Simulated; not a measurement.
# CsAgF3, r2SCAN: a self-consistent calculation at fixed positions

Program: an electronic-structure code (development build), plane waves with its own PAW datasets. The cell is a known structure type with other elements put in, at an estimated volume, with no exact symmetry. It was generated, and needn't be a real material.

## Input

Lengths are in Å, energies in eV and positions fractional. Keys for the starting density, mixing and convergence are left out.

```yaml
crystal:
  lattice:
    - [4.30542118, -0.07024172, 0.01469923]
    - [-0.07024172, 4.22727132, -0.09710117]
    - [0.01469923, -0.09710117, 4.28796189]
  atoms:
    - { symbol: Cs, position: [0.961857, 0.967126, 0.984881] }
    - { symbol: Ag, position: [0.536235, 0.46729, 0.475541] }
    - { symbol: F, position: [0.002963, 0.490921, 0.502968] }
    - { symbol: F, position: [0.521782, 0.98047, 0.483762] }
    - { symbol: F, position: [0.476441, 0.494985, 0.977735] }
kpoints:
  mp_grid: { grid: [4, 4, 4], shift: [0.0, 0.0, 0.5] }
magnetization:
  spin_polarized: false
scf:
  occupations: { method: fermi_dirac }
  lower_state_search: "off"
hamiltonian:
  pseudopotentials: { kind: paw }
  xc: r2scan
basis:
  ecutwfc: 500
```

## Result

- Free energy: -15720.2551 eV per cell, -3144.0510 eV per atom (its zero depends on the PAW datasets)
- Energy extrapolated to zero smearing: -15720.2277 eV per cell
- Valence electrons: 49
- k-points at the start of the run: 32
- Spin: not polarised

Electrons near each atom are the smooth valence density's integral over a sphere (radii in Å: Cs 1.40, Ag 1.40, F 0.96). The spheres may overlap, only waves up to 11 Å⁻¹ are summed, and the values aren't ionic charges.

| Atom | Electrons |
|---|---|
| Cs 1 | 6.74 |
| Ag 2 | 18.14 |
| F 3 | 6.73 |
| F 4 | 6.73 |
| F 5 | 6.72 |

Long-wave Fourier components of the smooth valence density, as its integral over the cell times exp(-iG·r), in electrons:

| h k l | d, Å | Re | Im |
|---|---|---|---|
| 1 0 0 | 4.304 | -16.0 | 4.44 |
| 0 0 1 | 4.285 | -16.2 | -1.48 |
| 0 1 0 | 4.222 | -16.2 | -1.84 |
| 0 1 -1 | 3.078 | 10.3 | 1.92 |
| 1 -1 0 | 3.064 | 9.27 | -2.74 |
| 1 0 1 | 3.045 | 10.2 | -1.49 |
| 1 0 -1 | 3.028 | 9.02 | -5.62 |
| 1 1 0 | 2.966 | 9.53 | 1.82 |
| 0 1 1 | 2.941 | 9.08 | 3.26 |
| 1 -1 1 | 2.537 | 6.00 | 3.30 |
| 1 1 -1 | 2.471 | 5.65 | 2.41 |
| 1 -1 -1 | 2.450 | 7.04 | 3.70 |
| 1 1 1 | 2.407 | 5.05 | 1.46 |
| 2 0 0 | 2.152 | 21.8 | -3.73 |

This state isn't known to be the ground state.
